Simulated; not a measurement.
# Si2LuCo2, a composed functional: a self-consistent calculation at fixed positions

Program: an electronic-structure code (development build), plane waves with its own PAW datasets. The cell is a known structure type with other elements put in, then strained and with its atoms displaced. It was generated, and needn't be a real material.

## Input

Lengths are in Å, energies in eV and positions fractional. Keys for the starting density, mixing and convergence are left out.

```yaml
crystal:
  lattice:
    - [-0.041875, 3.930052, -0.021184]
    - [3.93273, -0.041875, -0.015594]
    - [1.964351, 1.969795, -4.817552]
  atoms:
    - { symbol: Si, position: [0.395513, 0.361573, 0.259946] }
    - { symbol: Si, position: [0.648848, 0.642261, 0.735461] }
    - { symbol: Lu, position: [0.044314, 0.026384, 0.99798] }
    - { symbol: Co, position: [0.718625, 0.226445, 0.50921] }
    - { symbol: Co, position: [0.196924, 0.77178, 0.508133] }
kpoints:
  mp_grid: { grid: [5, 5, 4], shift: [0.5, 0.0, 0.5] }
magnetization:
  spin_polarized: false
scf:
  occupations: { method: fermi_dirac }
  lower_state_search: "off"
hamiltonian:
  pseudopotentials: { kind: paw }
  xc: { exchange: { pbe: 0.17, rpbe: 0.83 }, correlation: vwn5 }
basis:
  ecutwfc: 420
```

## Result

- Free energy: -26453.1935 eV per cell, -5290.6387 eV per atom (its zero depends on the PAW datasets)
- Energy extrapolated to zero smearing: -26453.1409 eV per cell
- Valence electrons: 67
- k-points at the start of the run: 50
- Spin: not polarised

Electrons near each atom are the smooth valence density's integral over a sphere (radii in Å: Si 1.40, Lu 1.40, Co 1.39). The spheres may overlap, only waves up to 11 Å⁻¹ are summed, and the values aren't ionic charges.

| Atom | Electrons |
|---|---|
| Si 1 | 3.93 |
| Si 2 | 4.20 |
| Lu 3 | 22.89 |
| Co 4 | 17.23 |
| Co 5 | 17.26 |

Long-wave Fourier components of the smooth valence density, as its integral over the cell times exp(-iG·r), in electrons:

| h k l | d, Å | Re | Im |
|---|---|---|---|
| 0 0 1 | 4.799 | -9.33 | 1.91 |
| 1 0 1 | 3.650 | 14.1 | -5.16 |
| 0 1 1 | 3.649 | 12.4 | -2.74 |
| 0 1 0 | 3.628 | 20.5 | -3.09 |
| 1 0 0 | 3.623 | 17.7 | -4.40 |
| 1 -1 0 | 2.809 | -4.94 | -8.34 |
| 1 1 1 | 2.750 | -7.13 | -12.3 |
| 1 0 2 | 2.494 | 17.3 | -3.68 |
| 0 1 2 | 2.491 | 19.0 | -2.43 |
| 0 1 -1 | 2.472 | 12.5 | -2.92 |
| 1 0 -1 | 2.468 | 13.9 | -4.97 |
| 1 -1 1 | 2.427 | 36.0 | 3.04 |
| 1 -1 -1 | 2.422 | 35.5 | 4.94 |
| 1 1 2 | 2.400 | 35.2 | -2.36 |

This state isn't known to be the ground state.
